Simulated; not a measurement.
# Ni2C2O6, PBEsol +U: a self-consistent calculation at fixed positions

Program: an electronic-structure code (development build), plane waves with its own PAW datasets. The cell is a known structure type with other elements put in, at an estimated volume. It was generated, and needn't be a real material.

## Input

Lengths are in Å, energies in eV and positions fractional. Keys for the starting density, mixing and convergence are left out.

```yaml
crystal:
  lattice:
    - [4.72100644, 0.0, 0.0]
    - [-2.36050271, 4.08851336, 0.0]
    - [-2.36050271, 1.36283745, 5.16539675]
  atoms:
    - { symbol: Ni, position: [0.0, 0.0, 0.0] }
    - { symbol: Ni, position: [0.5, 0.5, 0.5] }
    - { symbol: C, position: [0.25, 0.75, 0.75] }
    - { symbol: C, position: [0.75, 0.25, 0.25] }
    - { symbol: O, position: [0.52427, 0.75, 0.75] }
    - { symbol: O, position: [0.25, 0.02427, 0.75] }
    - { symbol: O, position: [0.97573, 0.47573, 0.75] }
    - { symbol: O, position: [0.47573, 0.25, 0.25] }
    - { symbol: O, position: [0.75, 0.97573, 0.25] }
    - { symbol: O, position: [0.02427, 0.52427, 0.25] }
kpoints:
  mp_grid: { grid: [5, 5, 4], shift: [0.5, 0.5, 0.5] }
magnetization:
  spin_polarized: true
scf:
  occupations: { method: methfessel_paxton, width: 0.2506 }
hamiltonian:
  pseudopotentials: { kind: paw }
  xc: pbesol
  hubbard:
    projectors: all-electron-ortho-atomic
    sites: [{ species: Ni, l: d, u: 2.99, j: 0.57 }]
    double_counting: amf
total_charge: -2
basis:
  ecutwfc: 420
```

## Result

- Free energy: -15447.4075 eV per cell, -1544.7408 eV per atom (its zero depends on the PAW datasets)
- Energy extrapolated to zero smearing: -15447.4103 eV per cell
- Valence electrons: 82
- k-points at the start of the run: 50 (the crystal's symmetry wasn't imposed)
- Spin: collinear
- Total spin moment of the cell: about 2.0 μB

Electrons near each atom are the smooth valence density's integral over a sphere (radii in Å: Ni 1.38, C 1.06, O 0.95). The spheres may overlap, only waves up to 11 Å⁻¹ are summed, and the values aren't ionic charges. The spin moments are the program's own, from other spheres that don't overlap.

| Atom | Electrons | Spin moment, μB |
|---|---|---|
| Ni 1 | 17.66 | 0.91 |
| Ni 2 | 17.66 | 0.91 |
| C 3 | 5.98 | 0.00 |
| C 4 | 5.98 | 0.00 |
| O 5 | 5.99 | 0.02 |
| O 6 | 5.99 | 0.02 |
| O 7 | 5.98 | 0.01 |
| O 8 | 5.99 | 0.02 |
| O 9 | 5.99 | 0.02 |
| O 10 | 5.98 | 0.01 |

Long-wave Fourier components of the smooth valence density, as its integral over the cell times exp(-iG·r), in electrons:

| h k l | d, Å | Re | Im |
|---|---|---|---|
| 0 1 0 | 3.953 | -0.03 | 0.00 |
| 1 0 0 | 3.953 | 0.03 | 0.00 |
| 0 1 1 | 3.616 | 17.7 | 0.00 |
| 1 0 -1 | 3.616 | 17.7 | 0.00 |
| 1 -1 0 | 3.616 | 17.7 | 0.00 |
| 0 1 -1 | 2.812 | 36.1 | 0.00 |
| 1 0 1 | 2.812 | 36.1 | 0.00 |
| 1 -1 -2 | 2.812 | 36.3 | 0.00 |
| 0 0 2 | 2.583 | -2.11 | 0.00 |
| 0 1 2 | 2.470 | -0.04 | 0.00 |
| 1 0 -2 | 2.470 | 0.04 | 0.00 |
| 1 1 0 | 2.361 | 17.5 | 0.00 |
| 1 -2 -1 | 2.361 | 17.7 | 0.00 |
| 2 -1 -1 | 2.361 | 17.7 | 0.00 |

This state isn't known to be the ground state.
